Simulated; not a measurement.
# CoSiGd2S4, a composed functional: a self-consistent calculation at fixed positions

Program: an electronic-structure code (development build), plane waves with its own PAW datasets. The cell is a known structure type with other elements put in, then strained and with its atoms displaced. It was generated, and needn't be a real material.

## Input

Lengths are in Å, energies in eV and positions fractional. Keys for the starting density, mixing and convergence are left out.

```yaml
crystal:
  lattice:
    - [0.018232, 5.661585, 0.11715]
    - [5.478219, 0.018232, -0.142574]
    - [2.887917, 2.725126, -5.436194]
  atoms:
    - { symbol: Co, position: [0.992929, 0.000818, 0.999505] }
    - { symbol: Si, position: [0.497105, 0.492292, 0.015348] }
    - { symbol: Gd, position: [0.755597, 0.252968, 0.500778] }
    - { symbol: Gd, position: [0.258195, 0.766406, 0.484754] }
    - { symbol: S, position: [0.386004, 0.392267, 0.750535] }
    - { symbol: S, position: [0.606725, 0.154599, 0.237957] }
    - { symbol: S, position: [0.84664, 0.857047, 0.758874] }
    - { symbol: S, position: [0.14115, 0.611064, 0.253951] }
kpoints:
  mp_grid: { grid: [4, 4, 4], shift: [0.0, 0.0, 0.5] }
magnetization:
  spin_polarized: false
scf:
  occupations: { method: methfessel_paxton, width: 0.0186 }
  lower_state_search: "off"
hamiltonian:
  pseudopotentials: { kind: paw }
  xc: { exchange: rpw86, correlation: vwn5 }
basis:
  ecutwfc: 420
```

## Result

- Free energy: -28507.6748 eV per cell, -3563.4593 eV per atom (its zero depends on the PAW datasets)
- Energy extrapolated to zero smearing: -28507.6747 eV per cell
- Valence electrons: 81
- k-points at the start of the run: 32
- Spin: not polarised

Electrons near each atom are the smooth valence density's integral over a sphere (radii in Å: Co 1.39, Si 1.40, Gd 1.40, S 1.32). The spheres may overlap, only waves up to 11 Å⁻¹ are summed, and the values aren't ionic charges.

| Atom | Electrons |
|---|---|
| Co 1 | 16.31 |
| Si 2 | 3.64 |
| Gd 3 | 16.37 |
| Gd 4 | 16.39 |
| S 5 | 5.67 |
| S 6 | 5.86 |
| S 7 | 5.75 |
| S 8 | 5.76 |

Long-wave Fourier components of the smooth valence density, as its integral over the cell times exp(-iG·r), in electrons:

| h k l | d, Å | Re | Im |
|---|---|---|---|
| 0 0 1 | 5.414 | -11.1 | -1.51 |
| 1 0 0 | 5.104 | 10.9 | 0.66 |
| 0 1 1 | 4.990 | 11.9 | 0.13 |
| 1 0 1 | 4.930 | 9.83 | 1.22 |
| 0 1 0 | 4.785 | 12.2 | -0.37 |
| 1 1 1 | 3.950 | -9.60 | 1.73 |
| 1 -1 0 | 3.917 | -9.48 | 0.19 |
| 1 -1 -1 | 3.279 | 38.0 | -12.4 |
| 1 1 2 | 3.203 | 36.6 | -11.9 |
| 1 1 0 | 3.179 | 36.2 | 10.1 |
| 1 0 -1 | 3.103 | 13.8 | 0.70 |
| 0 1 2 | 3.088 | 10.9 | 0.04 |
| 1 -1 1 | 3.078 | 34.8 | 13.1 |
| 1 0 2 | 2.987 | 14.7 | 1.47 |

A later search on this cell and these settings reached a state 1.2 meV per atom lower, so the state above isn't the ground state.
